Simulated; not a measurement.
# PtI6Ca, a composed functional: a self-consistent calculation at fixed positions

Program: an electronic-structure code (development build), plane waves with its own PAW datasets. The cell is a known structure type with other elements put in, at an estimated volume. It was generated, and needn't be a real material.

## Input

Lengths are in Å, energies in eV and positions fractional. Keys for the starting density, mixing and convergence are left out.

```yaml
crystal:
  lattice:
    - [7.360816, 0.0, 0.0]
    - [-3.680408, 6.374663, 0.0]
    - [-3.680408, 2.124888, 6.92067]
  atoms:
    - { symbol: Pt, position: [0.0, 0.0, 0.0] }
    - { symbol: I, position: [0.245, 0.095, 0.79] }
    - { symbol: I, position: [0.905, 0.36, 0.79] }
    - { symbol: I, position: [0.64, 0.755, 0.79] }
    - { symbol: I, position: [0.755, 0.905, 0.21] }
    - { symbol: I, position: [0.095, 0.64, 0.21] }
    - { symbol: I, position: [0.36, 0.245, 0.21] }
    - { symbol: Ca, position: [0.5, 0.5, 0.5] }
kpoints:
  mp_grid: { grid: [2, 2, 2], shift: [0, 0, 0] }
magnetization:
  spin_polarized: false
scf:
  occupations: { method: fermi_dirac, width: 0.0137 }
hamiltonian:
  pseudopotentials: { kind: paw }
  xc:
    exchange: pbe
    correlation: pbe
    exx: { coeff: 0.402, omega: 0.253 }
basis:
  ecutwfc: 420
```

## Result

The hybrid ran on the mesh above. Its free energy and density were then corrected to a 3×3×3 mesh, by adding the change that a PBE run showed between the two meshes.

- Free energy: -59472.1615 eV per cell, -7434.0202 eV per atom (its zero depends on the PAW datasets)
- Valence electrons: 130
- k-points at the start of the run: 4
- Spin: not polarised

Electrons near each atom are the smooth valence density's integral over a sphere (radii in Å: Pt 1.40, I 1.40, Ca 1.40). The spheres may overlap, only waves up to 11 Å⁻¹ are summed, and the values aren't ionic charges.

| Atom | Electrons |
|---|---|
| Pt 1 | 16.97 |
| I 2 | 15.11 |
| I 3 | 15.11 |
| I 4 | 15.11 |
| I 5 | 15.11 |
| I 6 | 15.11 |
| I 7 | 15.11 |
| Ca 8 | 8.26 |

Long-wave Fourier components of the smooth valence density, as its integral over the cell times exp(-iG·r), in electrons:

| h k l | d, Å | Re | Im |
|---|---|---|---|
| 0 0 1 | 6.921 | 30.4 | 0.00 |
| 0 1 0 | 6.094 | 14.0 | 0.00 |
| 1 0 0 | 6.094 | 14.0 | 0.00 |
| 1 -1 -1 | 6.094 | 14.0 | 0.00 |
| 0 1 1 | 5.432 | 33.4 | 0.00 |
| 1 0 -1 | 5.432 | 33.4 | 0.00 |
| 1 -1 0 | 5.432 | 33.4 | 0.00 |
| 0 1 -1 | 4.025 | 13.1 | 0.00 |
| 1 0 1 | 4.025 | 13.1 | 0.00 |
| 1 -1 -2 | 4.025 | 13.1 | 0.00 |
| 1 1 0 | 3.680 | -14.4 | 0.00 |
| 1 -2 -1 | 3.680 | -14.4 | 0.00 |
| 2 -1 -1 | 3.680 | -14.4 | 0.00 |
| 1 -1 1 | 3.479 | 5.12 | 0.00 |

This state isn't known to be the ground state.
